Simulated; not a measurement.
# I2Au2O2, r2SCAN: a self-consistent calculation at fixed positions

Program: an electronic-structure code (development build), plane waves with its own PAW datasets. The cell is a known structure type with other elements put in, at an estimated volume. It was generated, and needn't be a real material.

## Input

Lengths are in Å, energies in eV and positions fractional. Keys for the starting density, mixing and convergence are left out.

```yaml
crystal:
  lattice:
    - [3.81936, 0.0, 0.0]
    - [0.0, 3.81936, 0.0]
    - [0.0, 0.0, 9.006497]
  atoms:
    - { symbol: I, position: [0.0, 0.5, 0.68] }
    - { symbol: I, position: [0.5, 0.0, 0.32] }
    - { symbol: Au, position: [0.0, 0.5, 0.125] }
    - { symbol: Au, position: [0.5, 0.0, 0.875] }
    - { symbol: O, position: [0.0, 0.0, 0.0] }
    - { symbol: O, position: [0.5, 0.5, 0.0] }
kpoints:
  mp_grid: { grid: [5, 5, 2], shift: [0.5, 0.5, 0.5] }
magnetization:
  spin_polarized: false
scf:
  occupations: { method: fermi_dirac }
  lower_state_search: "off"
hamiltonian:
  pseudopotentials: { kind: paw }
  xc: r2scan
total_charge: -2
basis:
  ecutwfc: 500
```

## Result

- Free energy: -42493.1641 eV per cell, -7082.1940 eV per atom (its zero depends on the PAW datasets)
- Energy extrapolated to zero smearing: -42493.0667 eV per cell
- Valence electrons: 86
- k-points at the start of the run: 6
- Spin: not polarised

Electrons near each atom are the smooth valence density's integral over a sphere (radii in Å: I 1.40, Au 1.40, O 0.95). The spheres may overlap, only waves up to 11 Å⁻¹ are summed, and the values aren't ionic charges.

| Atom | Electrons |
|---|---|
| I 1 | 15.28 |
| I 2 | 15.28 |
| Au 3 | 17.90 |
| Au 4 | 17.90 |
| O 5 | 5.63 |
| O 6 | 5.63 |

Long-wave Fourier components of the smooth valence density, as its integral over the cell times exp(-iG·r), in electrons:

| h k l | d, Å | Re | Im |
|---|---|---|---|
| 0 0 1 | 9.007 | 23.4 | 0.00 |
| 0 0 2 | 4.503 | -6.34 | 0.00 |
| 0 1 1 | 3.516 | 0.00 | -2.07 |
| 0 1 -1 | 3.516 | 0.00 | 2.07 |
| 1 0 1 | 3.516 | 0.00 | 2.07 |
| 1 0 -1 | 3.516 | 0.00 | -2.07 |
| 0 0 3 | 3.002 | 11.9 | 0.00 |
| 0 1 2 | 2.913 | 0.00 | 38.1 |
| 0 1 -2 | 2.913 | 0.00 | -38.1 |
| 1 0 2 | 2.913 | 0.00 | -38.1 |
| 1 0 -2 | 2.913 | 0.00 | 38.1 |
| 1 1 0 | 2.701 | -31.4 | 0.00 |
| 1 -1 0 | 2.701 | -31.4 | 0.00 |
| 1 1 1 | 2.587 | 1.08 | 0.00 |

This state isn't known to be the ground state.
